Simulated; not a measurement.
# IrAlF5, PBE +U with spin-orbit coupling: a self-consistent calculation at fixed positions

Program: an electronic-structure code (development build), plane waves with its own PAW datasets. The cell is a known structure type with other elements put in, then strained and with its atoms displaced. It was generated, and needn't be a real material.

## Input

Lengths are in Å, energies in eV and positions fractional. Keys for the starting density, mixing and convergence are left out.

```yaml
crystal:
  lattice:
    - [0.013246, -0.026648, 3.535801]
    - [3.487067, -2.971682, 1.804514]
    - [3.50858, 3.012942, -1.777341]
  atoms:
    - { symbol: Ir, position: [0.01957, 0.984794, 0.00093], spin: 1, spin_axis: [0.70816, 0.60812, -0.35873] }
    - { symbol: Al, position: [0.991009, 0.490134, 0.488265] }
    - { symbol: F, position: [0.009884, 0.714537, 0.743791] }
    - { symbol: F, position: [0.97784, 0.283827, 0.267811] }
    - { symbol: F, position: [0.458467, 0.529054, 0.519541] }
    - { symbol: F, position: [0.69106, 0.79553, 0.216673] }
    - { symbol: F, position: [0.244082, 0.242667, 0.790992] }
kpoints:
  mp_grid: { grid: [6, 4, 4], shift: [0.0, 0.0, 0.0] }
magnetization:
  noncollinear: true
  spin_orbit: true
scf:
  occupations: { method: fermi_dirac, width: 0.0701 }
hamiltonian:
  pseudopotentials: { kind: paw_fr }
  xc: pbe
  hubbard:
    projectors: all-electron-ortho-atomic
    sites: [{ species: Ir, l: d, u_eff: 3.98 }]
basis:
  ecutwfc: 420
```

## Result

- Free energy: -16543.2414 eV per cell, -2363.3202 eV per atom (its zero depends on the PAW datasets)
- Energy extrapolated to zero smearing: -16543.2414 eV per cell
- Valence electrons: 55
- k-points at the start of the run: 96
- Spin: spinor wavefunctions
- Total spin moment of the cell: about (0.0, 0.3, -0.9) μB

Electrons near each atom are the smooth valence density's integral over a sphere (radii in Å: Ir 1.40, Al 1.40, F 0.96). The spheres may overlap, only waves up to 11 Å⁻¹ are summed, and the values aren't ionic charges. The spin moments are the program's own, under a smooth weight round each atom that overlaps its neighbours', so an atom can show some of a neighbour's spin and they needn't add up to the total.

| Atom | Electrons | Spin moment (x, y, z), μB |
|---|---|---|
| Ir 1 | 16.16 | -0.02, 0.22, -0.62 |
| Al 2 | 7.86 | 0.00, 0.00, -0.01 |
| F 3 | 6.96 | 0.00, 0.01, -0.04 |
| F 4 | 6.94 | 0.00, 0.01, -0.02 |
| F 5 | 6.88 | 0.00, 0.00, -0.01 |
| F 6 | 6.85 | -0.01, 0.05, -0.12 |
| F 7 | 6.85 | 0.00, 0.04, -0.11 |

Eigenvalues of the Hubbard occupation matrices (spin and orbital together):

- Ir 1 5d: 0.12 0.21 0.22 0.98 0.99 0.99 1.00 1.00 1.00 1.00

Long-wave Fourier components of the smooth valence density, as its integral over the cell times exp(-iG·r), in electrons:

| h k l | d, Å | Re | Im |
|---|---|---|---|
| 0 0 1 | 4.562 | 7.47 | 0.61 |
| 0 1 0 | 4.509 | 4.81 | 2.05 |
| 0 1 1 | 3.498 | 17.9 | -1.98 |
| 1 1 0 | 3.165 | 3.04 | -0.88 |
| 1 0 -1 | 3.146 | 2.16 | -1.74 |
| 1 1 -1 | 3.061 | 13.6 | -0.69 |
| 1 0 0 | 3.020 | 14.2 | -2.61 |
| 0 1 -1 | 2.979 | 16.4 | 2.07 |
| 1 2 0 | 2.304 | -7.30 | 0.64 |
| 1 0 -2 | 2.303 | -8.11 | -4.76 |
| 1 1 1 | 2.300 | -8.27 | -0.24 |
| 0 0 2 | 2.281 | -5.47 | -0.11 |
| 1 -1 -1 | 2.272 | -5.89 | -4.95 |
| 0 2 0 | 2.255 | -5.22 | 1.73 |

This state isn't known to be the ground state.
